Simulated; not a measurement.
# Sn, r2SCAN: a self-consistent calculation at fixed positions

Program: an electronic-structure code (development build), plane waves with its own PAW datasets. The system is an isolated atom, molecule or cluster in a periodic box.

## Input

Lengths are in Å, energies in eV and positions fractional. Keys for the starting density, mixing and convergence are left out.

```yaml
crystal:
  lattice:
    - [10.840466, 0.0, 0.0]
    - [0.0, 10.523089, 0.0]
    - [0.0, 0.0, 10.56518]
  atoms:
    - { symbol: Sn, position: [0.5, 0.5, 0.5], spin: 2.0 }
kpoints:
  mp_grid: { grid: [1, 1, 1], shift: [0.0, 0.0, 0.0] }
magnetization:
  spin_polarized: true
scf:
  occupations: { method: fermi_dirac, width: 0.014 }
hamiltonian:
  pseudopotentials: { kind: paw }
  xc: r2scan
basis:
  ecutwfc: 500
```

## Result

- Free energy: -6035.3797 eV per cell, -6035.3797 eV per atom (its zero depends on the PAW datasets)
- Energy extrapolated to zero smearing: -6035.3797 eV per cell
- Valence electrons: 14
- k-points at the start of the run: 1 (the crystal's symmetry wasn't imposed)
- Spin: collinear
- Total spin moment of the cell: about 2.0 μB

Electrons near each atom are the smooth valence density's integral over a sphere (radii in Å: Sn 1.40). The spheres may overlap, only waves up to 11 Å⁻¹ are summed, and the values aren't ionic charges. The spin moments are the program's own, from other spheres that don't overlap.

| Atom | Electrons | Spin moment, μB |
|---|---|---|
| Sn 1 | 11.97 | 2.00 |

Long-wave Fourier components of the smooth valence density, as its integral over the cell times exp(-iG·r), in electrons:

| h k l | d, Å | Re | Im |
|---|---|---|---|
| 1 0 0 | 10.841 | -13.2 | 0.00 |
| 0 0 1 | 10.565 | -13.2 | 0.00 |
| 0 1 0 | 10.523 | -13.2 | 0.00 |
| 1 0 1 | 7.566 | 12.4 | 0.00 |
| 1 0 -1 | 7.566 | 12.6 | 0.00 |
| 1 1 0 | 7.551 | 12.4 | 0.00 |
| 1 -1 0 | 7.551 | 12.6 | 0.00 |
| 0 1 1 | 7.456 | 12.6 | 0.00 |
| 0 1 -1 | 7.456 | 12.4 | 0.00 |
| 1 1 1 | 6.143 | -11.8 | 0.00 |
| 1 1 -1 | 6.143 | -11.8 | 0.00 |
| 1 -1 1 | 6.143 | -11.8 | 0.00 |
| 1 -1 -1 | 6.143 | -12.2 | 0.00 |
| 2 0 0 | 5.420 | 11.4 | 0.00 |

This state isn't known to be the ground state.
